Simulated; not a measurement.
# Be2Li2Ge2, a composed functional: a self-consistent calculation at fixed positions

Program: an electronic-structure code (development build), plane waves with its own PAW datasets. The cell is a known structure type with other elements put in, then strained and with its atoms displaced. It was generated, and needn't be a real material.

## Input

Lengths are in Å, energies in eV and positions fractional. Keys for the starting density, mixing and convergence are left out.

```yaml
crystal:
  lattice:
    - [3.811729, -0.08998, 0.028568]
    - [-1.983789, 3.359324, -0.003844]
    - [0.046346, 0.019557, 5.966897]
  atoms:
    - { symbol: Be, position: [0.309976, 0.661708, 0.958898] }
    - { symbol: Be, position: [0.633168, 0.291699, 0.494457] }
    - { symbol: Li, position: [0.91896, 0.909277, 0.17433] }
    - { symbol: Li, position: [0.946298, 0.032576, 0.659159] }
    - { symbol: Ge, position: [0.318161, 0.656225, 0.380627] }
    - { symbol: Ge, position: [0.661314, 0.3714, 0.92963] }
kpoints:
  mp_grid: { grid: [6, 5, 3], shift: [0.0, 0.0, 0.0] }
magnetization:
  spin_polarized: false
scf:
  occupations: { method: fermi_dirac, width: 0.0152 }
  lower_state_search: "off"
hamiltonian:
  pseudopotentials: { kind: paw }
  xc: { exchange: { rpw86: 0.3, b88: 0.7 }, correlation: lyp }
basis:
  ecutwfc: 420
```

## Result

- Free energy: -9220.0308 eV per cell, -1536.6718 eV per atom (its zero depends on the PAW datasets)
- Energy extrapolated to zero smearing: -9220.0297 eV per cell
- Valence electrons: 38
- k-points at the start of the run: 46
- Spin: not polarised

Electrons near each atom are the smooth valence density's integral over a sphere (radii in Å: Be 1.31, Li 1.40, Ge 1.40). The spheres may overlap, only waves up to 11 Å⁻¹ are summed, and the values aren't ionic charges.

| Atom | Electrons |
|---|---|
| Be 1 | 2.23 |
| Be 2 | 2.02 |
| Li 3 | 3.20 |
| Li 4 | 3.06 |
| Ge 5 | 13.21 |
| Ge 6 | 13.28 |

Long-wave Fourier components of the smooth valence density, as its integral over the cell times exp(-iG·r), in electrons:

| h k l | d, Å | Re | Im |
|---|---|---|---|
| 0 0 1 | 5.966 | 1.91 | -2.98 |
| 1 -1 0 | 3.371 | -5.23 | -0.30 |
| 0 1 0 | 3.312 | -9.81 | 1.73 |
| 1 0 0 | 3.236 | -6.77 | 0.86 |
| 0 0 2 | 2.983 | 6.27 | 14.4 |
| 1 -1 1 | 2.948 | 10.1 | -12.1 |
| 1 -1 -1 | 2.922 | -6.97 | -16.1 |
| 0 1 1 | 2.904 | 6.93 | -9.48 |
| 0 1 -1 | 2.887 | -12.0 | -11.2 |
| 1 0 1 | 2.865 | -10.6 | 13.3 |
| 1 0 -1 | 2.825 | 7.11 | 12.1 |
| 1 -1 2 | 2.245 | -3.45 | -13.1 |
| 0 1 2 | 2.224 | -7.15 | -14.7 |
| 1 -1 -2 | 2.223 | -3.05 | 3.58 |

This state isn't known to be the ground state.
